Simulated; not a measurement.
# As4P3, r2SCAN: a self-consistent calculation at fixed positions

Program: an electronic-structure code (development build), plane waves with its own PAW datasets. The cell is a crystal's, with a point defect. It was generated, and needn't be a real material.

## Input

Lengths are in Å, energies in eV and positions fractional. Keys for the starting density, mixing and convergence are left out.

```yaml
crystal:
  lattice:
    - [-0.087938, 6.720734, 0.030588]
    - [3.42477, -0.043969, 0.014878]
    - [1.664956, 1.632043, -5.842121]
  atoms:
    - { symbol: As, position: [0.993457, 0.001002, 0.000984] }
    - { symbol: As, position: [0.487276, 0.02162, 0.045568] }
    - { symbol: As, position: [0.3854, 0.174392, 0.492083] }
    - { symbol: As, position: [0.871865, 0.226997, 0.502881] }
    - { symbol: P, position: [0.243161, 0.52643, 0.013279] }
    - { symbol: P, position: [0.125332, 0.743907, 0.488041] }
    - { symbol: P, position: [0.603923, 0.79766, 0.48917] }
kpoints:
  mp_grid: { grid: [3, 6, 3], shift: [0.0, 0.5, 0.0] }
magnetization:
  spin_polarized: false
scf:
  occupations: { method: fermi_dirac }
  lower_state_search: "off"
hamiltonian:
  pseudopotentials: { kind: paw }
  xc: r2scan
basis:
  ecutwfc: 500
```

## Result

- Free energy: -21729.7919 eV per cell, -3104.2560 eV per atom (its zero depends on the PAW datasets)
- Energy extrapolated to zero smearing: -21729.7230 eV per cell
- Valence electrons: 75
- k-points at the start of the run: 27
- Spin: not polarised

Electrons near each atom are the smooth valence density's integral over a sphere (radii in Å: As 1.40, P 1.39). The spheres may overlap, only waves up to 11 Å⁻¹ are summed, and the values aren't ionic charges.

| Atom | Electrons |
|---|---|
| As 1 | 13.86 |
| As 2 | 13.89 |
| As 3 | 14.60 |
| As 4 | 14.15 |
| P 5 | 4.63 |
| P 6 | 4.64 |
| P 7 | 5.04 |

Long-wave Fourier components of the smooth valence density, as its integral over the cell times exp(-iG·r), in electrons:

| h k l | d, Å | Re | Im |
|---|---|---|---|
| 1 0 0 | 6.474 | -0.93 | -4.04 |
| 0 0 1 | 5.857 | -4.31 | -5.08 |
| 1 0 1 | 5.070 | 0.56 | -0.19 |
| 1 0 -1 | 3.860 | 2.58 | -7.20 |
| 0 1 0 | 3.294 | 25.9 | -17.0 |
| 0 1 1 | 3.279 | 11.2 | 11.6 |
| 2 0 0 | 3.237 | 20.2 | 19.2 |
| 2 0 1 | 3.221 | 17.3 | -17.5 |
| 1 -1 0 | 3.058 | -4.63 | -1.23 |
| 1 1 1 | 2.990 | 2.71 | 7.86 |
| 1 0 2 | 2.985 | 1.14 | 2.75 |
| 0 0 2 | 2.928 | 42.6 | -4.62 |
| 1 -1 -1 | 2.864 | 5.56 | -1.17 |
| 1 1 0 | 2.827 | -1.16 | 0.54 |

This state isn't known to be the ground state.
